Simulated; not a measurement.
# Ni3O8Tl, PBE +U: a self-consistent calculation at fixed positions

Program: an electronic-structure code (development build), plane waves with its own PAW datasets. The cell is a known structure type with other elements put in, at an estimated volume. It was generated, and needn't be a real material.

## Input

Lengths are in Å, energies in eV and positions fractional. Keys for the starting density, mixing and convergence are left out.

```yaml
crystal:
  lattice:
    - [4.19119011, 2.67512412, 0.0]
    - [4.19119011, -2.67512412, 0.0]
    - [0.65214316, 0.0, -7.45404957]
  atoms:
    - { symbol: Ni, position: [0.62, 0.62, 0.71], spin: 2.0 }
    - { symbol: Ni, position: [0.38, 0.38, 0.29], spin: 2.0 }
    - { symbol: O, position: [0.22, 0.22, 0.46], spin: 0.0 }
    - { symbol: O, position: [0.78, 0.78, 0.54], spin: 0.0 }
    - { symbol: Ni, position: [0.0, 0.0, 0.5], spin: 2.0 }
    - { symbol: Tl, position: [0.0, 0.0, 0.0], spin: 0.0 }
    - { symbol: O, position: [0.27, 0.77, 0.68], spin: 0.0 }
    - { symbol: O, position: [0.23, 0.73, 0.32], spin: 0.0 }
    - { symbol: O, position: [0.73, 0.23, 0.32], spin: 0.0 }
    - { symbol: O, position: [0.77, 0.27, 0.68], spin: 0.0 }
    - { symbol: O, position: [0.69, 0.69, 0.9], spin: 0.0 }
    - { symbol: O, position: [0.31, 0.31, 0.1], spin: 0.0 }
kpoints:
  mp_grid: { grid: [4, 4, 3], shift: [0.5, 0.5, 0.5] }
magnetization:
  spin_polarized: true
scf:
  occupations: { method: fermi_dirac }
  lower_state_search: "off"
hamiltonian:
  pseudopotentials: { kind: paw }
  xc: pbe
  hubbard: { projectors: atomic, sites: [{ species: Ni, l: d, u_eff: 1.2 }] }
basis:
  ecutwfc: 420
```

## Result

- Free energy: -33482.6715 eV per cell, -2790.2226 eV per atom (its zero depends on the PAW datasets)
- Energy extrapolated to zero smearing: -33482.5529 eV per cell
- Valence electrons: 115
- k-points at the start of the run: 16
- Spin: collinear
- Total spin moment of the cell: about 2.3 μB

Electrons near each atom are the smooth valence density's integral over a sphere (radii in Å: Ni 1.38, O 0.95, Tl 1.40). The spheres may overlap, only waves up to 11 Å⁻¹ are summed, and the values aren't ionic charges. The spin moments are the program's own, from other spheres that don't overlap.

| Atom | Electrons | Spin moment, μB |
|---|---|---|
| Ni 1 | 20.78 | 0.19 |
| Ni 2 | 20.78 | 0.19 |
| O 3 | 5.53 | 0.28 |
| O 4 | 5.53 | 0.28 |
| Ni 5 | 18.76 | 0.71 |
| Tl 6 | 11.05 | 0.00 |
| O 7 | 5.69 | 0.07 |
| O 8 | 5.69 | 0.07 |
| O 9 | 5.69 | 0.07 |
| O 10 | 5.69 | 0.07 |
| O 11 | 5.63 | 0.03 |
| O 12 | 5.63 | 0.03 |

Long-wave Fourier components of the smooth valence density, as its integral over the cell times exp(-iG·r), in electrons:

| h k l | d, Å | Re | Im |
|---|---|---|---|
| 0 0 1 | 7.454 | -25.5 | 0.00 |
| 0 1 0 | 4.505 | 0.51 | 0.00 |
| 1 0 0 | 4.505 | 0.51 | 0.00 |
| 1 1 0 | 4.175 | 28.8 | 0.00 |
| 0 1 1 | 3.938 | -33.2 | 0.00 |
| 1 0 1 | 3.938 | -33.2 | 0.00 |
| 1 1 1 | 3.786 | 23.9 | 0.00 |
| 0 1 -1 | 3.778 | 21.5 | 0.00 |
| 1 0 -1 | 3.778 | 21.5 | 0.00 |
| 0 0 2 | 3.727 | -3.43 | 0.00 |
| 1 1 -1 | 3.514 | -46.2 | 0.00 |
| 0 1 2 | 2.940 | 42.2 | 0.00 |
| 1 0 2 | 2.940 | 42.2 | 0.00 |
| 1 1 2 | 2.909 | -9.96 | 0.00 |

This state isn't known to be the ground state.
